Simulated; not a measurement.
# K2OsCl5, r2SCAN: a self-consistent calculation at fixed positions

Program: an electronic-structure code (development build), plane waves with its own PAW datasets. The cell is a crystal's, with a point defect. It was generated, and needn't be a real material.

## Input

Lengths are in Å, energies in eV and positions fractional. Keys for the starting density, mixing and convergence are left out.

```yaml
crystal:
  lattice:
    - [0.09862, 4.894652, 4.973445]
    - [4.943586, 0.108988, 4.963077]
    - [5.02242, 4.963118, 0.030154]
  atoms:
    - { symbol: K, position: [0.248376, 0.28541, 0.260285] }
    - { symbol: K, position: [0.783909, 0.73902, 0.7248] }
    - { symbol: Os, position: [0.962977, 0.026206, 0.982313] }
    - { symbol: Cl, position: [0.782736, 0.248762, 0.249147] }
    - { symbol: Cl, position: [0.161602, 0.782268, 0.295059] }
    - { symbol: Cl, position: [0.772097, 0.240891, 0.784892] }
    - { symbol: Cl, position: [0.21379, 0.24421, 0.759363] }
    - { symbol: Cl, position: [0.715221, 0.801499, 0.252932] }
kpoints:
  mp_grid: { grid: [3, 3, 3], shift: [0.5, 0.5, 0.5] }
magnetization:
  spin_polarized: false
scf:
  occupations: { method: fermi_dirac }
  lower_state_search: "off"
hamiltonian:
  pseudopotentials: { kind: paw }
  xc: r2scan
total_charge: -1
basis:
  ecutwfc: 500
```

## Result

- Free energy: -19902.9650 eV per cell, -2487.8706 eV per atom (its zero depends on the PAW datasets)
- Energy extrapolated to zero smearing: -19902.9027 eV per cell
- Valence electrons: 70
- k-points at the start of the run: 14
- Spin: not polarised

Electrons near each atom are the smooth valence density's integral over a sphere (radii in Å: K 1.40, Os 1.40, Cl 1.28). The spheres may overlap, only waves up to 11 Å⁻¹ are summed, and the values aren't ionic charges.

| Atom | Electrons |
|---|---|
| K 1 | 7.80 |
| K 2 | 7.83 |
| Os 3 | 15.51 |
| Cl 4 | 6.25 |
| Cl 5 | 6.31 |
| Cl 6 | 6.95 |
| Cl 7 | 6.34 |
| Cl 8 | 6.32 |

Long-wave Fourier components of the smooth valence density, as its integral over the cell times exp(-iG·r), in electrons:

| h k l | d, Å | Re | Im |
|---|---|---|---|
| 1 1 1 | 5.773 | 18.3 | -4.01 |
| 0 0 1 | 5.726 | 11.6 | -4.56 |
| 1 0 0 | 5.620 | 19.7 | 9.36 |
| 0 1 0 | 5.604 | 14.7 | -8.14 |
| 1 1 0 | 4.953 | 4.40 | 2.84 |
| 0 1 1 | 4.931 | 15.0 | -5.73 |
| 1 0 1 | 4.872 | 4.05 | 6.38 |
| 1 1 2 | 3.530 | 17.4 | 6.11 |
| 1 2 1 | 3.501 | 17.2 | -1.98 |
| 1 0 -1 | 3.488 | 15.9 | 1.75 |
| 2 1 1 | 3.487 | 9.09 | -3.01 |
| 0 1 -1 | 3.459 | 8.81 | -4.86 |
| 1 -1 0 | 3.405 | 16.4 | 5.38 |
| 1 2 2 | 3.007 | 8.20 | 5.00 |

This state isn't known to be the ground state.
